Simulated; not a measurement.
# ReN2F6, PBE: a self-consistent calculation at fixed positions

Program: an electronic-structure code (development build), plane waves with its own PAW datasets. The cell is disordered. It was generated, and needn't be a real material.

## Input

Lengths are in Å, energies in eV and positions fractional. Keys for the starting density, mixing and convergence are left out.

```yaml
crystal:
  lattice:
    - [5.242885, -1.153349, 0.455519]
    - [-1.211694, 5.778654, 0.236469]
    - [0.357858, -0.891293, 5.35982]
  atoms:
    - { symbol: Re, position: [0.270809, 0.461717, 0.837957] }
    - { symbol: "N", position: [0.842026, 0.914961, 0.728428] }
    - { symbol: "N", position: [0.431081, 0.037855, 0.980682] }
    - { symbol: F, position: [0.719389, 0.258094, 0.632737] }
    - { symbol: F, position: [0.514633, 0.386421, 0.288169] }
    - { symbol: F, position: [0.04699, 0.946345, 0.300543] }
    - { symbol: F, position: [0.339245, 0.873168, 0.504418] }
    - { symbol: F, position: [0.975931, 0.55189, 0.35949] }
    - { symbol: F, position: [0.79561, 0.146552, 0.21884] }
kpoints:
  mp_grid: { grid: [4, 4, 4], shift: [0.0, 0.5, 0.0] }
magnetization:
  spin_polarized: false
scf:
  occupations: { method: fermi_dirac }
  lower_state_search: "off"
hamiltonian:
  pseudopotentials: { kind: paw }
  xc: pbe
basis:
  ecutwfc: 420
```

## Result

- Free energy: -16450.1916 eV per cell, -1827.7991 eV per atom (its zero depends on the PAW datasets)
- Energy extrapolated to zero smearing: -16449.8286 eV per cell
- Valence electrons: 67
- k-points at the start of the run: 32
- Spin: not polarised

Electrons near each atom are the smooth valence density's integral over a sphere (radii in Å: Re 1.40, N 1.02, F 0.96). The spheres may overlap, only waves up to 11 Å⁻¹ are summed, and the values aren't ionic charges.

| Atom | Electrons |
|---|---|
| Re 1 | 12.47 |
| N 2 | 3.92 |
| N 3 | 3.89 |
| F 4 | 6.39 |
| F 5 | 6.41 |
| F 6 | 6.36 |
| F 7 | 6.39 |
| F 8 | 6.37 |
| F 9 | 6.36 |

Long-wave Fourier components of the smooth valence density, as its integral over the cell times exp(-iG·r), in electrons:

| h k l | d, Å | Re | Im |
|---|---|---|---|
| 0 1 0 | 5.389 | -0.41 | -8.62 |
| 0 0 1 | 5.342 | -7.54 | -4.24 |
| 1 0 0 | 4.875 | 0.20 | -2.73 |
| 1 -1 0 | 4.626 | -7.65 | 0.55 |
| 0 1 -1 | 3.928 | -1.76 | 0.31 |
| 1 0 1 | 3.884 | 2.41 | -11.2 |
| 1 -1 1 | 3.884 | -4.44 | 9.80 |
| 0 1 1 | 3.673 | -2.73 | -8.87 |
| 1 0 -1 | 3.372 | -9.52 | 1.57 |
| 1 -1 -1 | 3.206 | 19.5 | 8.49 |
| 1 1 0 | 3.067 | 12.4 | 12.2 |
| 1 -2 0 | 2.884 | -4.97 | -6.07 |
| 1 1 1 | 2.720 | -9.64 | -0.24 |
| 1 -2 1 | 2.720 | 7.87 | -7.17 |

This state isn't known to be the ground state.
